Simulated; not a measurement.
# HgBrO6H3, r2SCAN: a self-consistent calculation at fixed positions

Program: an electronic-structure code (development build), plane waves with its own PAW datasets. The cell is a known structure type with other elements put in, at an estimated volume, with no exact symmetry. It was generated, and needn't be a real material.

## Input

Lengths are in Å, energies in eV and positions fractional. Keys for the starting density, mixing and convergence are left out.

```yaml
crystal:
  lattice:
    - [4.605421, 0.0, 0.0]
    - [2.241318, 4.566823, 0.0]
    - [1.259147, 1.883142, 4.873883]
  atoms:
    - { symbol: Hg, position: [0.0, 0.0, 0.0] }
    - { symbol: Br, position: [0.52212, 0.52248, 0.48254] }
    - { symbol: O, position: [0.7799, 0.4264, 0.7348] }
    - { symbol: O, position: [0.5422, 0.89, 0.3179] }
    - { symbol: O, position: [0.5049, 0.1288, 0.6672] }
    - { symbol: H, position: [0.692883, 0.131804, 0.69924] }
    - { symbol: O, position: [0.271, 0.5785, 0.2407] }
    - { symbol: O, position: [0.87, 0.3415, 0.2739] }
    - { symbol: H, position: [0.938767, 0.269294, 0.44834] }
    - { symbol: O, position: [0.1726, 0.6679, 0.7013] }
    - { symbol: H, position: [0.208726, 0.547688, 0.885459] }
kpoints:
  mp_grid: { grid: [4, 4, 4], shift: [0.5, 0.0, 0.0] }
magnetization:
  spin_polarized: false
scf:
  occupations: { method: fermi_dirac }
  lower_state_search: "off"
hamiltonian:
  pseudopotentials: { kind: paw }
  xc: r2scan
basis:
  ecutwfc: 500
```

## Result

- Free energy: -20062.0522 eV per cell, -1823.8229 eV per atom (its zero depends on the PAW datasets)
- Energy extrapolated to zero smearing: -20062.0507 eV per cell
- Valence electrons: 66
- k-points at the start of the run: 32
- Spin: not polarised

Electrons near each atom are the smooth valence density's integral over a sphere (radii in Å: Hg 1.40, Br 1.40, O 0.95, H 0.66). The spheres may overlap, only waves up to 11 Å⁻¹ are summed, and the values aren't ionic charges.

| Atom | Electrons |
|---|---|
| Hg 1 | 18.80 |
| Br 2 | 8.65 |
| O 3 | 5.76 |
| O 4 | 5.67 |
| O 5 | 5.88 |
| H 6 | 1.26 |
| O 7 | 5.75 |
| O 8 | 5.90 |
| H 9 | 1.22 |
| O 10 | 5.93 |
| H 11 | 1.16 |

Long-wave Fourier components of the smooth valence density, as its integral over the cell times exp(-iG·r), in electrons:

| h k l | d, Å | Re | Im |
|---|---|---|---|
| 0 0 1 | 4.874 | 3.87 | -0.05 |
| 0 1 0 | 4.260 | 4.32 | -0.46 |
| 1 0 0 | 4.127 | 8.02 | 1.47 |
| 0 1 1 | 4.000 | 18.6 | 0.72 |
| 1 1 0 | 3.788 | 18.5 | -0.10 |
| 1 1 1 | 3.754 | 7.39 | 1.88 |
| 1 0 1 | 3.250 | 17.6 | -1.20 |
| 1 0 -1 | 3.058 | 18.3 | -2.12 |
| 0 1 -1 | 2.753 | 9.47 | 0.47 |
| 1 1 -1 | 2.560 | 16.2 | -0.60 |
| 0 1 2 | 2.548 | 14.6 | 0.73 |
| 1 1 2 | 2.529 | 16.3 | -1.50 |
| 1 2 1 | 2.521 | 4.57 | 1.30 |
| 1 -1 0 | 2.516 | -5.15 | 2.63 |

This state isn't known to be the ground state.
